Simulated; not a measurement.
# I2O2Cl2, PBE: a self-consistent calculation at fixed positions

Program: an electronic-structure code (development build), plane waves with its own PAW datasets. The cell matches entry 9009192 of the Crystallography Open Database, at 1.032 times its volume per atom.

## Input

Lengths are in Å, energies in eV and positions fractional. Keys for the starting density, mixing and convergence are left out.

```yaml
crystal:
  lattice:
    - [4.107331, 0.0, 0.0]
    - [0.0, 3.559687, 0.0]
    - [0.0, 0.0, 8.164141]
  atoms:
    - { symbol: I, position: [0.0, 0.5, 0.121] }
    - { symbol: I, position: [0.5, 0.0, 0.879] }
    - { symbol: O, position: [0.0, 0.0, 0.97] }
    - { symbol: O, position: [0.5, 0.5, 0.03] }
    - { symbol: Cl, position: [0.0, 0.0, 0.345] }
    - { symbol: Cl, position: [0.5, 0.5, 0.655] }
kpoints:
  mp_grid: { grid: [5, 5, 3], shift: [0.0, 0.0, 0.5] }
magnetization:
  spin_polarized: false
scf:
  occupations: { method: fermi_dirac }
  lower_state_search: "off"
hamiltonian:
  pseudopotentials: { kind: paw }
  xc: pbe
basis:
  ecutwfc: 420
```

## Result

- Free energy: -18309.5619 eV per cell, -3051.5937 eV per atom (its zero depends on the PAW datasets)
- Energy extrapolated to zero smearing: -18309.5057 eV per cell
- Valence electrons: 60
- k-points at the start of the run: 18
- Spin: not polarised

Electrons near each atom are the smooth valence density's integral over a sphere (radii in Å: I 1.40, O 0.95, Cl 1.28). The spheres may overlap, only waves up to 11 Å⁻¹ are summed, and the values aren't ionic charges.

| Atom | Electrons |
|---|---|
| I 1 | 15.22 |
| I 2 | 15.22 |
| O 3 | 5.70 |
| O 4 | 5.70 |
| Cl 5 | 6.23 |
| Cl 6 | 6.23 |

Long-wave Fourier components of the smooth valence density, as its integral over the cell times exp(-iG·r), in electrons:

| h k l | d, Å | Re | Im |
|---|---|---|---|
| 0 0 1 | 8.164 | 26.5 | 0.00 |
| 0 0 2 | 4.082 | 7.12 | 0.00 |
| 1 0 1 | 3.669 | 0.00 | -21.4 |
| 1 0 -1 | 3.669 | 0.00 | 21.4 |
| 0 1 1 | 3.263 | 0.00 | 9.96 |
| 0 1 -1 | 3.263 | 0.00 | -9.96 |
| 1 0 2 | 2.895 | 0.00 | -10.0 |
| 1 0 -2 | 2.895 | 0.00 | 10.0 |
| 0 0 3 | 2.721 | 0.96 | 0.00 |
| 1 1 0 | 2.690 | -4.18 | 0.00 |
| 1 -1 0 | 2.690 | -4.18 | 0.00 |
| 0 1 2 | 2.683 | 0.00 | 26.6 |
| 0 1 -2 | 2.683 | 0.00 | -26.6 |
| 1 1 1 | 2.555 | -7.78 | 0.00 |

This state isn't known to be the ground state.
